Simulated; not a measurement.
# Ag4Nd4, PBE: a self-consistent calculation at fixed positions

Program: an electronic-structure code (development build), plane waves with its own PAW datasets. The cell is disordered. It was generated, and needn't be a real material.

## Input

Lengths are in Å, energies in eV and positions fractional. Keys for the starting density, mixing and convergence are left out.

```yaml
crystal:
  lattice:
    - [7.01319, -0.520501, -0.791491]
    - [-0.88902, 4.517219, -0.617098]
    - [-1.576397, -0.208835, 7.056304]
  atoms:
    - { symbol: Ag, position: [0.048343, 0.53508, 0.81579] }
    - { symbol: Ag, position: [0.113765, 0.087975, 0.021521] }
    - { symbol: Ag, position: [0.143061, 0.600725, 0.269068] }
    - { symbol: Ag, position: [0.856124, 0.106552, 0.26315] }
    - { symbol: Nd, position: [0.677078, 0.087506, 0.827697] }
    - { symbol: Nd, position: [0.495877, 0.168223, 0.374302] }
    - { symbol: Nd, position: [0.177347, 0.045615, 0.626153] }
    - { symbol: Nd, position: [0.489404, 0.564863, 0.034515] }
kpoints:
  mp_grid: { grid: [3, 4, 3], shift: [0.0, 0.0, 0.0] }
magnetization:
  spin_polarized: false
scf:
  occupations: { method: fermi_dirac }
  lower_state_search: "off"
hamiltonian:
  pseudopotentials: { kind: paw }
  xc: pbe
basis:
  ecutwfc: 420
```

## Result

- Free energy: -59678.2503 eV per cell, -7459.7813 eV per atom (its zero depends on the PAW datasets)
- Energy extrapolated to zero smearing: -59677.1121 eV per cell
- Valence electrons: 132
- k-points at the start of the run: 19
- Spin: not polarised

Electrons near each atom are the smooth valence density's integral over a sphere (radii in Å: Ag 1.40, Nd 1.40). The spheres may overlap, only waves up to 11 Å⁻¹ are summed, and the values aren't ionic charges.

| Atom | Electrons |
|---|---|
| Ag 1 | 18.20 |
| Ag 2 | 18.26 |
| Ag 3 | 18.11 |
| Ag 4 | 18.17 |
| Nd 5 | 11.65 |
| Nd 6 | 11.62 |
| Nd 7 | 11.61 |
| Nd 8 | 11.67 |

Long-wave Fourier components of the smooth valence density, as its integral over the cell times exp(-iG·r), in electrons:

| h k l | d, Å | Re | Im |
|---|---|---|---|
| 0 0 1 | 6.688 | 21.1 | -13.1 |
| 1 0 0 | 6.385 | 27.8 | -17.5 |
| 1 0 -1 | 5.795 | 7.02 | -2.96 |
| 0 1 0 | 4.398 | 10.8 | -17.3 |
| 1 -1 0 | 4.275 | -12.7 | 12.3 |
| 0 1 -1 | 4.098 | -2.88 | 5.13 |
| 1 0 1 | 3.953 | 9.36 | -1.84 |
| 1 -1 -1 | 3.665 | -0.13 | 13.6 |
| 1 -1 1 | 3.543 | 24.9 | 8.88 |
| 1 0 -2 | 3.541 | -9.63 | -10.3 |
| 2 0 -1 | 3.405 | -5.17 | -16.2 |
| 1 1 -1 | 3.362 | -4.21 | 11.1 |
| 0 1 1 | 3.361 | -7.65 | -3.10 |
| 0 0 2 | 3.344 | -20.4 | 14.8 |

This state isn't known to be the ground state.
